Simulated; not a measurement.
# Tl2Sn2, HSE06: a self-consistent calculation at fixed positions

Program: an electronic-structure code (development build), plane waves with its own PAW datasets. The cell matches entry 1539744 of the Crystallography Open Database, at 0.971 times its volume per atom.

## Input

Lengths are in Å, energies in eV and positions fractional. Keys for the starting density, mixing and convergence are left out.

```yaml
crystal:
  lattice:
    - [5.06239, 0.0, 0.0]
    - [0.0, 5.06239, 0.0]
    - [0.0, 0.0, 4.332542]
  atoms:
    - { symbol: Tl, position: [0.5, 0.5, 0.0] }
    - { symbol: Sn, position: [0.0, 0.5, 0.5] }
    - { symbol: Sn, position: [0.5, 0.0, 0.5] }
    - { symbol: Tl, position: [0.0, 0.0, 0.0] }
kpoints:
  mp_grid: { grid: [2, 2, 3], shift: [0, 0, 0] }
magnetization:
  spin_polarized: false
scf:
  occupations: { method: gaussian, width: 0.0271 }
hamiltonian:
  pseudopotentials: { kind: paw }
  xc: hse06
basis:
  ecutwfc: 420
```

## Result

The hybrid ran on the mesh above. Its free energy and density were then corrected to a 4×4×4 mesh, by adding the change that a PBE run showed between the two meshes.

- Free energy: -34951.5577 eV per cell, -8737.8894 eV per atom (its zero depends on the PAW datasets)
- Valence electrons: 54
- k-points at the start of the run: 6
- Spin: not polarised

Electrons near each atom are the smooth valence density's integral over a sphere (radii in Å: Tl 1.40, Sn 1.40). The spheres may overlap, only waves up to 11 Å⁻¹ are summed, and the values aren't ionic charges.

| Atom | Electrons |
|---|---|
| Tl 1 | 11.27 |
| Sn 2 | 12.08 |
| Sn 3 | 12.08 |
| Tl 4 | 11.27 |

Long-wave Fourier components of the smooth valence density, as its integral over the cell times exp(-iG·r), in electrons:

| h k l | d, Å | Re | Im |
|---|---|---|---|
| 0 0 1 | 4.332 | -2.16 | 0.00 |
| 1 1 0 | 3.580 | -2.26 | 0.00 |
| 1 -1 0 | 3.580 | -2.26 | 0.00 |
| 1 1 1 | 2.760 | 27.6 | 0.00 |
| 1 1 -1 | 2.760 | 27.6 | 0.00 |
| 1 -1 1 | 2.760 | 27.6 | 0.00 |
| 1 -1 -1 | 2.760 | 27.6 | 0.00 |
| 0 2 0 | 2.531 | 25.0 | 0.00 |
| 2 0 0 | 2.531 | 25.0 | 0.00 |
| 0 2 1 | 2.186 | -2.71 | 0.00 |
| 0 2 -1 | 2.186 | -2.71 | 0.00 |
| 2 0 1 | 2.186 | -2.71 | 0.00 |
| 2 0 -1 | 2.186 | -2.71 | 0.00 |
| 0 0 2 | 2.166 | 20.4 | 0.00 |

This state isn't known to be the ground state.
